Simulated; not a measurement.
# La2GeMgO6, PBE: a self-consistent calculation at fixed positions

Program: an electronic-structure code (development build), plane waves with its own PAW datasets. The cell matches entry 7117794 of the Crystallography Open Database, at 1.039 times its volume per atom.

## Input

Lengths are in Å, energies in eV and positions fractional. Keys for the starting density, mixing and convergence are left out.

```yaml
crystal:
  lattice:
    - [2.79159, 1.611724, 4.500139]
    - [-2.79159, 1.611724, 4.500139]
    - [0.0, -3.223447, 4.500139]
  atoms:
    - { symbol: La, position: [0.752, 0.752, 0.752] }
    - { symbol: Ge, position: [0.503, 0.503, 0.503] }
    - { symbol: Mg, position: [0.0, 0.0, 0.0] }
    - { symbol: O, position: [0.69, 0.255, 0.789] }
    - { symbol: O, position: [0.789, 0.69, 0.255] }
    - { symbol: O, position: [0.255, 0.789, 0.69] }
    - { symbol: O, position: [0.208, 0.324, 0.735] }
    - { symbol: O, position: [0.735, 0.208, 0.324] }
    - { symbol: O, position: [0.324, 0.735, 0.208] }
    - { symbol: La, position: [0.248, 0.248, 0.248] }
kpoints:
  mp_grid: { grid: [4, 4, 4], shift: [0.0, 0.0, 0.0] }
magnetization:
  spin_polarized: false
scf:
  occupations: { method: fermi_dirac }
  lower_state_search: "off"
hamiltonian:
  pseudopotentials: { kind: paw }
  xc: pbe
basis:
  ecutwfc: 420
```

## Result

- Free energy: -22136.6933 eV per cell, -2213.6693 eV per atom (its zero depends on the PAW datasets)
- Energy extrapolated to zero smearing: -22136.6933 eV per cell
- Valence electrons: 82
- k-points at the start of the run: 14
- Spin: not polarised

Electrons near each atom are the smooth valence density's integral over a sphere (radii in Å: La 1.40, Ge 1.40, Mg 1.40, O 0.95). The spheres may overlap, only waves up to 11 Å⁻¹ are summed, and the values aren't ionic charges.

| Atom | Electrons |
|---|---|
| La 1 | 8.16 |
| Ge 2 | 14.67 |
| Mg 3 | 9.67 |
| O 4 | 5.74 |
| O 5 | 5.74 |
| O 6 | 5.74 |
| O 7 | 5.74 |
| O 8 | 5.74 |
| O 9 | 5.74 |
| La 10 | 8.12 |

Long-wave Fourier components of the smooth valence density, as its integral over the cell times exp(-iG·r), in electrons:

| h k l | d, Å | Re | Im |
|---|---|---|---|
| 0 0 1 | 4.552 | -5.31 | 0.42 |
| 0 1 0 | 4.552 | -5.31 | 0.42 |
| 1 0 0 | 4.552 | -5.31 | 0.42 |
| 1 1 1 | 4.500 | -6.93 | 0.62 |
| 1 1 0 | 3.931 | 16.4 | 0.23 |
| 0 1 1 | 3.931 | 16.4 | 0.23 |
| 1 0 1 | 3.931 | 16.4 | 0.23 |
| 0 1 -1 | 2.792 | 13.6 | 0.75 |
| 1 0 -1 | 2.792 | 13.6 | -0.75 |
| 1 -1 0 | 2.792 | 13.6 | 0.75 |
| 1 1 2 | 2.768 | 15.5 | -0.14 |
| 1 2 1 | 2.768 | 15.5 | -0.14 |
| 2 1 1 | 2.768 | 15.5 | -0.14 |
| 1 1 -1 | 2.380 | -0.86 | -0.48 |

This state isn't known to be the ground state.
